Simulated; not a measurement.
# Ba2Ti2O6, r2SCAN: a self-consistent calculation at fixed positions

Program: an electronic-structure code (development build), plane waves with its own PAW datasets. The cell matches entry 2100859 of the Crystallography Open Database, at 1.034 times its volume per atom.

## Input

Lengths are in Å, energies in eV and positions fractional. Keys for the starting density, mixing and convergence are left out.

```yaml
crystal:
  lattice:
    - [4.04472671, 0.0, 0.0]
    - [0.0, 8.08945342, 0.0]
    - [0.0, 0.0, 4.06313114]
  atoms:
    - { symbol: Ba, position: [0.0, 0.0, 0.0] }
    - { symbol: Ba, position: [0.0, 0.5, 0.0] }
    - { symbol: Ti, position: [0.5, 0.25, 0.49] }
    - { symbol: Ti, position: [0.5, 0.75, 0.49] }
    - { symbol: O, position: [0.5, 0.25, 0.019] }
    - { symbol: O, position: [0.5, 0.75, 0.019] }
    - { symbol: O, position: [0.5, 0.0, 0.517] }
    - { symbol: O, position: [0.5, 0.5, 0.517] }
    - { symbol: O, position: [0.0, 0.25, 0.517] }
    - { symbol: O, position: [0.0, 0.75, 0.517] }
kpoints:
  mp_grid: { grid: [5, 3, 5], shift: [0.5, 0.0, 0.5] }
magnetization:
  spin_polarized: false
scf:
  occupations: { method: fermi_dirac, width: 0.094 }
hamiltonian:
  pseudopotentials: { kind: paw }
  xc: r2scan
basis:
  ecutwfc: 500
```

## Result

- Free energy: -20367.5169 eV per cell, -2036.7517 eV per atom (its zero depends on the PAW datasets)
- Energy extrapolated to zero smearing: -20367.5169 eV per cell
- Valence electrons: 80
- k-points at the start of the run: 18
- Spin: not polarised

Electrons near each atom are the smooth valence density's integral over a sphere (radii in Å: Ba 1.40, Ti 1.40, O 0.95). The spheres may overlap, only waves up to 11 Å⁻¹ are summed, and the values aren't ionic charges.

| Atom | Electrons |
|---|---|
| Ba 1 | 7.41 |
| Ba 2 | 7.41 |
| Ti 3 | 11.50 |
| Ti 4 | 11.50 |
| O 5 | 5.72 |
| O 6 | 5.72 |
| O 7 | 5.72 |
| O 8 | 5.72 |
| O 9 | 5.72 |
| O 10 | 5.72 |

Long-wave Fourier components of the smooth valence density, as its integral over the cell times exp(-iG·r), in electrons:

| h k l | d, Å | Re | Im |
|---|---|---|---|
| 0 0 1 | 4.063 | -17.0 | -0.14 |
| 0 2 0 | 4.045 | -17.0 | 0.00 |
| 1 0 0 | 4.045 | -17.0 | 0.00 |
| 0 2 1 | 2.866 | 11.2 | 1.96 |
| 0 2 -1 | 2.866 | 11.2 | -1.96 |
| 1 0 1 | 2.866 | 11.2 | 1.96 |
| 1 0 -1 | 2.866 | 11.2 | -1.96 |
| 1 2 0 | 2.860 | 11.1 | 0.00 |
| 1 -2 0 | 2.860 | 11.1 | 0.00 |
| 1 2 1 | 2.339 | 14.4 | -3.22 |
| 1 2 -1 | 2.339 | 14.4 | 3.22 |
| 1 -2 1 | 2.339 | 14.4 | -3.22 |
| 1 -2 -1 | 2.339 | 14.4 | 3.22 |
| 0 0 2 | 2.032 | 29.8 | -2.95 |

This state isn't known to be the ground state.
